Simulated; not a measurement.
# KTbS2, PBE: a self-consistent calculation at fixed positions

Program: an electronic-structure code (development build), plane waves with its own PAW datasets. The cell is strained, with displaced atoms. It was generated, and needn't be a real material.

## Input

Lengths are in Å, energies in eV and positions fractional. Keys for the starting density, mixing and convergence are left out.

```yaml
crystal:
  lattice:
    - [4.081607, -0.023811, -0.00433]
    - [-2.061425, 3.538174, 0.006203]
    - [-2.055473, 1.195721, 7.395165]
  atoms:
    - { symbol: K, position: [0.988812, 0.977597, 0.986175] }
    - { symbol: Tb, position: [0.442185, 0.371263, 0.488515] }
    - { symbol: S, position: [0.222737, 0.7875, 0.719895] }
    - { symbol: S, position: [0.731305, 0.207093, 0.289005] }
kpoints:
  mp_grid: { grid: [5, 5, 3], shift: [0.5, 0.0, 0.0] }
magnetization:
  spin_polarized: false
scf:
  occupations: { method: fermi_dirac }
  lower_state_search: "off"
hamiltonian:
  pseudopotentials: { kind: paw }
  xc: pbe
basis:
  ecutwfc: 420
```

## Result

- Free energy: -13286.9864 eV per cell, -3321.7466 eV per atom (its zero depends on the PAW datasets)
- Energy extrapolated to zero smearing: -13286.5658 eV per cell
- Valence electrons: 40
- k-points at the start of the run: 38
- Spin: not polarised

Electrons near each atom are the smooth valence density's integral over a sphere (radii in Å: K 1.40, Tb 1.40, S 1.32). The spheres may overlap, only waves up to 11 Å⁻¹ are summed, and the values aren't ionic charges.

| Atom | Electrons |
|---|---|
| K 1 | 7.87 |
| Tb 2 | 16.87 |
| S 3 | 5.36 |
| S 4 | 5.37 |

Long-wave Fourier components of the smooth valence density, as its integral over the cell times exp(-iG·r), in electrons:

| h k l | d, Å | Re | Im |
|---|---|---|---|
| 0 0 1 | 7.392 | -11.5 | -0.46 |
| 0 0 2 | 3.696 | 12.4 | 3.31 |
| 1 -1 -1 | 3.507 | -5.93 | 5.44 |
| 0 1 0 | 3.481 | -1.45 | -8.49 |
| 1 0 0 | 3.471 | -6.10 | -4.13 |
| 1 -1 0 | 3.378 | 10.8 | -6.66 |
| 0 1 1 | 3.362 | 6.99 | 11.1 |
| 1 0 -1 | 3.351 | 11.4 | 2.44 |
| 1 -1 -2 | 2.994 | 19.7 | -6.66 |
| 0 1 -1 | 2.972 | 18.2 | 8.19 |
| 1 0 1 | 2.967 | 20.5 | 6.23 |
| 1 -1 1 | 2.768 | -3.26 | 4.31 |
| 0 1 2 | 2.763 | -0.99 | -7.55 |
| 1 0 -2 | 2.756 | -4.13 | -2.48 |

This state isn't known to be the ground state.
